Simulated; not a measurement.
# Ta4As6, a composed functional: a self-consistent calculation at fixed positions

Program: an electronic-structure code (development build), plane waves with its own PAW datasets. The cell is a known structure type with other elements put in, at an estimated volume. It was generated, and needn't be a real material.

## Input

Lengths are in Å, energies in eV and positions fractional. Keys for the starting density, mixing and convergence are left out.

```yaml
crystal:
  lattice:
    - [5.980068, 0.0, 0.0]
    - [2.990034, -7.363654, 0.0]
    - [1.504013, 0.0, -4.523861]
  atoms:
    - { symbol: Ta, position: [0.1086, 0.7828, 0.0] }
    - { symbol: Ta, position: [0.8914, 0.2172, 0.0] }
    - { symbol: Ta, position: [0.5, 0.5, 0.5] }
    - { symbol: Ta, position: [0.0, 0.5, 0.5] }
    - { symbol: As, position: [0.6848, 0.0, 0.526] }
    - { symbol: As, position: [0.3152, 0.0, 0.474] }
    - { symbol: As, position: [0.5526, 0.2422, 0.8188] }
    - { symbol: As, position: [0.2052, 0.2422, 0.1812] }
    - { symbol: As, position: [0.4474, 0.7578, 0.1812] }
    - { symbol: As, position: [0.7948, 0.7578, 0.8188] }
kpoints:
  mp_grid: { grid: [4, 3, 4], shift: [0.0, 0.0, 0.0] }
magnetization:
  spin_polarized: false
scf:
  occupations: { method: methfessel_paxton, width: 0.0288 }
  lower_state_search: "off"
hamiltonian:
  pseudopotentials: { kind: paw }
  xc: { exchange: { rpw86: 0.72, slater: 0.28 }, correlation: pbe }
basis:
  ecutwfc: 420
```

## Result

- Free energy: -68627.5011 eV per cell, -6862.7501 eV per atom (its zero depends on the PAW datasets)
- Energy extrapolated to zero smearing: -68627.5010 eV per cell
- Valence electrons: 142
- k-points at the start of the run: 26
- Spin: not polarised

Electrons near each atom are the smooth valence density's integral over a sphere (radii in Å: Ta 1.40, As 1.40). The spheres may overlap, only waves up to 11 Å⁻¹ are summed, and the values aren't ionic charges.

| Atom | Electrons |
|---|---|
| Ta 1 | 11.23 |
| Ta 2 | 11.23 |
| Ta 3 | 11.26 |
| Ta 4 | 11.26 |
| As 5 | 14.52 |
| As 6 | 14.52 |
| As 7 | 14.84 |
| As 8 | 14.84 |
| As 9 | 14.84 |
| As 10 | 14.84 |

Long-wave Fourier components of the smooth valence density, as its integral over the cell times exp(-iG·r), in electrons:

| h k l | d, Å | Re | Im |
|---|---|---|---|
| 0 1 0 | 7.364 | 12.2 | 0.00 |
| 1 0 0 | 5.295 | -11.7 | 0.00 |
| 1 1 0 | 5.295 | -11.7 | 0.00 |
| 0 0 1 | 4.524 | -3.55 | 0.00 |
| 1 0 1 | 4.084 | -15.0 | 0.00 |
| 1 1 1 | 4.084 | -15.0 | 0.00 |
| 0 1 1 | 3.855 | -1.60 | 0.00 |
| 0 1 -1 | 3.855 | -1.61 | 0.00 |
| 1 2 0 | 3.713 | -2.76 | 0.00 |
| 1 -1 0 | 3.713 | -2.75 | 0.00 |
| 0 2 0 | 3.682 | -21.1 | 0.00 |
| 1 2 1 | 3.214 | 26.1 | 0.00 |
| 1 -1 1 | 3.214 | 26.1 | 0.00 |
| 1 0 -1 | 3.027 | 39.3 | 0.00 |

This state isn't known to be the ground state.
